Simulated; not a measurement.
# Hg2La, a composed functional: a self-consistent calculation at fixed positions

Program: an electronic-structure code (development build), plane waves with its own PAW datasets. The cell is strained, with displaced atoms. It was generated, and needn't be a real material.

## Input

Lengths are in Å, energies in eV and positions fractional. Keys for the starting density, mixing and convergence are left out.

```yaml
crystal:
  lattice:
    - [5.100251, 0.15846, 0.127108]
    - [-2.412895, 4.378438, -0.033291]
    - [0.093537, 0.025715, 3.674486]
  atoms:
    - { symbol: Hg, position: [0.347159, 0.650473, 0.385664] }
    - { symbol: Hg, position: [0.620452, 0.292552, 0.490429] }
    - { symbol: La, position: [0.985037, 0.970613, 0.01754] }
kpoints:
  mp_grid: { grid: [3, 3, 3], shift: [0, 0, 0] }
magnetization:
  spin_polarized: false
scf:
  occupations: { method: fermi_dirac }
hamiltonian:
  pseudopotentials: { kind: paw }
  xc: { exchange: pbe, correlation: pbe, exx: { coeff: 0.289 } }
basis:
  ecutwfc: 420
```

## Result

The hybrid ran on the mesh above. Its free energy and density were then corrected to a 4×4×5 mesh, by adding the change that a PBE run showed between the two meshes.

- Free energy: -33882.9923 eV per cell, -11294.3308 eV per atom (its zero depends on the PAW datasets)
- Valence electrons: 51
- k-points at the start of the run: 14
- Spin: not polarised

Electrons near each atom are the smooth valence density's integral over a sphere (radii in Å: Hg 1.40, La 1.40). The spheres may overlap, only waves up to 11 Å⁻¹ are summed, and the values aren't ionic charges.

| Atom | Electrons |
|---|---|
| Hg 1 | 18.66 |
| Hg 2 | 18.64 |
| La 3 | 8.11 |

Long-wave Fourier components of the smooth valence density, as its integral over the cell times exp(-iG·r), in electrons:

| h k l | d, Å | Re | Im |
|---|---|---|---|
| 1 0 0 | 4.539 | -14.2 | -1.50 |
| 0 1 0 | 4.451 | -7.12 | -1.25 |
| 1 -1 0 | 4.305 | -6.27 | 0.41 |
| 0 0 1 | 3.671 | -20.2 | -11.0 |
| 1 0 1 | 2.927 | 11.7 | 4.23 |
| 0 1 1 | 2.848 | 17.6 | 9.28 |
| 1 -1 1 | 2.845 | 18.8 | 4.25 |
| 0 1 -1 | 2.816 | 5.97 | 0.44 |
| 1 0 -1 | 2.787 | 22.7 | -5.07 |
| 1 -1 -1 | 2.744 | 4.97 | -0.78 |
| 1 1 0 | 2.635 | 23.4 | 6.74 |
| 2 -1 0 | 2.544 | 23.1 | 0.51 |
| 1 -2 0 | 2.498 | 22.8 | -6.02 |
| 2 0 0 | 2.269 | -0.43 | -0.14 |

This state isn't known to be the ground state.
